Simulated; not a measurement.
# Cd8Ag4, r2SCAN: a self-consistent calculation at fixed positions

Program: an electronic-structure code (development build), plane waves with its own PAW datasets. The cell is a known structure type with other elements put in, at an estimated volume. It was generated, and needn't be a real material.

## Input

Lengths are in Å, energies in eV and positions fractional. Keys for the starting density, mixing and convergence are left out.

```yaml
crystal:
  lattice:
    - [8.024199, 0.0, 0.0]
    - [0.0, 4.443561, 0.0]
    - [3.141082, 0.0, 7.425369]
  atoms:
    - { symbol: Cd, position: [0.647, 0.152, 0.371] }
    - { symbol: Cd, position: [0.853, 0.652, 0.129] }
    - { symbol: Cd, position: [0.353, 0.848, 0.629] }
    - { symbol: Cd, position: [0.147, 0.348, 0.871] }
    - { symbol: Cd, position: [0.337, 0.837, 0.995] }
    - { symbol: Cd, position: [0.163, 0.337, 0.505] }
    - { symbol: Cd, position: [0.663, 0.163, 0.005] }
    - { symbol: Cd, position: [0.837, 0.663, 0.495] }
    - { symbol: Ag, position: [0.029, 0.159, 0.243] }
    - { symbol: Ag, position: [0.471, 0.659, 0.257] }
    - { symbol: Ag, position: [0.971, 0.841, 0.757] }
    - { symbol: Ag, position: [0.529, 0.341, 0.743] }
kpoints:
  mp_grid: { grid: [3, 4, 3], shift: [0.0, 0.0, 0.0] }
magnetization:
  spin_polarized: false
scf:
  occupations: { method: fermi_dirac }
  lower_state_search: "off"
hamiltonian:
  pseudopotentials: { kind: paw }
  xc: r2scan
basis:
  ecutwfc: 500
```

## Result

- Free energy: -96559.9765 eV per cell, -8046.6647 eV per atom (its zero depends on the PAW datasets)
- Energy extrapolated to zero smearing: -96559.9083 eV per cell
- Valence electrons: 236
- k-points at the start of the run: 15
- Spin: not polarised

Electrons near each atom are the smooth valence density's integral over a sphere (radii in Å: Cd 1.40, Ag 1.40). The spheres may overlap, only waves up to 11 Å⁻¹ are summed, and the values aren't ionic charges.

| Atom | Electrons |
|---|---|
| Cd 1 | 18.82 |
| Cd 2 | 18.82 |
| Cd 3 | 18.82 |
| Cd 4 | 18.82 |
| Cd 5 | 18.72 |
| Cd 6 | 18.72 |
| Cd 7 | 18.72 |
| Cd 8 | 18.72 |
| Ag 9 | 18.07 |
| Ag 10 | 18.07 |
| Ag 11 | 18.07 |
| Ag 12 | 18.07 |

Long-wave Fourier components of the smooth valence density, as its integral over the cell times exp(-iG·r), in electrons:

| h k l | d, Å | Re | Im |
|---|---|---|---|
| 1 0 1 | 6.704 | 26.9 | 0.00 |
| 1 0 -1 | 4.444 | -32.5 | 0.00 |
| 0 1 1 | 3.813 | 8.85 | 0.00 |
| 0 1 -1 | 3.813 | 8.85 | 0.00 |
| 1 1 0 | 3.808 | -7.03 | 0.00 |
| 1 -1 0 | 3.808 | -7.03 | 0.00 |
| 0 0 2 | 3.713 | 0.19 | 0.00 |
| 1 1 1 | 3.704 | -8.39 | 0.00 |
| 1 -1 1 | 3.704 | 8.39 | 0.00 |
| 2 0 0 | 3.695 | 9.24 | 0.00 |
| 2 0 2 | 3.352 | -25.8 | 0.00 |
| 1 1 -1 | 3.142 | 37.7 | 0.00 |
| 1 -1 -1 | 3.142 | -37.7 | 0.00 |
| 1 1 2 | 2.974 | -63.6 | 0.00 |

This state isn't known to be the ground state.
